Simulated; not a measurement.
# S5Na2Cu, r2SCAN: a self-consistent calculation at fixed positions

Program: an electronic-structure code (development build), plane waves with its own PAW datasets. The system is an isolated atom, molecule or cluster in a periodic box.

## Input

Lengths are in Å, energies in eV and positions fractional. Keys for the starting density, mixing and convergence are left out.

```yaml
crystal:
  lattice:
    - [17.110759, 0.0, 0.0]
    - [0.0, 17.110759, 0.0]
    - [0.0, 0.0, 17.110759]
  atoms:
    - { symbol: S, position: [0.5, 0.5, 0.5] }
    - { symbol: Na, position: [0.574438486, 0.573583855, 0.427521223] }
    - { symbol: S, position: [0.648876972, 0.5, 0.355042445] }
    - { symbol: S, position: [0.648876972, 0.64716771, 0.5] }
    - { symbol: S, position: [0.5, 0.64716771, 0.355042445] }
    - { symbol: Cu, position: [0.417989377, 0.573583855, 0.427521223], spin: 1 }
    - { symbol: Na, position: [0.261540268, 0.573583855, 0.427521223] }
    - { symbol: S, position: [0.335978754, 0.5, 0.355042445] }
kpoints:
  mp_grid: { grid: [1, 1, 1], shift: [0.0, 0.0, 0.0] }
magnetization:
  spin_polarized: true
scf:
  occupations: { method: methfessel_paxton, width: 0.1171 }
hamiltonian:
  pseudopotentials: { kind: paw }
  xc: r2scan
total_charge: 1
basis:
  ecutwfc: 500
```

## Result

- Free energy: -14121.4552 eV per cell, -1765.1819 eV per atom (its zero depends on the PAW datasets)
- Energy extrapolated to zero smearing: -14121.4565 eV per cell
- Valence electrons: 66
- k-points at the start of the run: 1
- Spin: collinear
- Total spin moment of the cell: about 8.0 μB

Electrons near each atom are the smooth valence density's integral over a sphere (radii in Å: S 1.32, Na 1.40, Cu 1.40). The spheres may overlap, only waves up to 11 Å⁻¹ are summed, and the values aren't ionic charges. The spin moments are the program's own, from other spheres that don't overlap.

| Atom | Electrons | Spin moment, μB |
|---|---|---|
| S 1 | 5.04 | 0.75 |
| Na 2 | 9.44 | 0.06 |
| S 3 | 4.81 | 1.03 |
| S 4 | 4.82 | 1.02 |
| S 5 | 5.04 | 0.75 |
| Cu 6 | 18.62 | 0.51 |
| Na 7 | 8.48 | 0.00 |
| S 8 | 5.10 | 0.58 |

Long-wave Fourier components of the smooth valence density, as its integral over the cell times exp(-iG·r), in electrons:

| h k l | d, Å | Re | Im |
|---|---|---|---|
| 0 0 1 | 17.111 | -54.4 | -29.6 |
| 0 1 0 | 17.111 | -56.5 | 25.2 |
| 1 0 0 | 17.111 | -46.4 | -9.38 |
| 0 1 1 | 12.099 | 57.1 | 4.27 |
| 0 1 -1 | 12.099 | 36.1 | -47.1 |
| 1 0 1 | 12.099 | 32.1 | 28.1 |
| 1 0 -1 | 12.099 | 44.7 | -12.5 |
| 1 1 0 | 12.099 | 41.7 | -8.35 |
| 1 -1 0 | 12.099 | 37.0 | 27.9 |
| 1 1 1 | 9.879 | -37.2 | -13.0 |
| 1 1 -1 | 9.879 | -32.0 | 26.4 |
| 1 -1 1 | 9.879 | -17.1 | -37.8 |
| 1 -1 -1 | 9.879 | -44.9 | -8.91 |
| 0 0 2 | 8.555 | 27.9 | 43.2 |

This state isn't known to be the ground state.
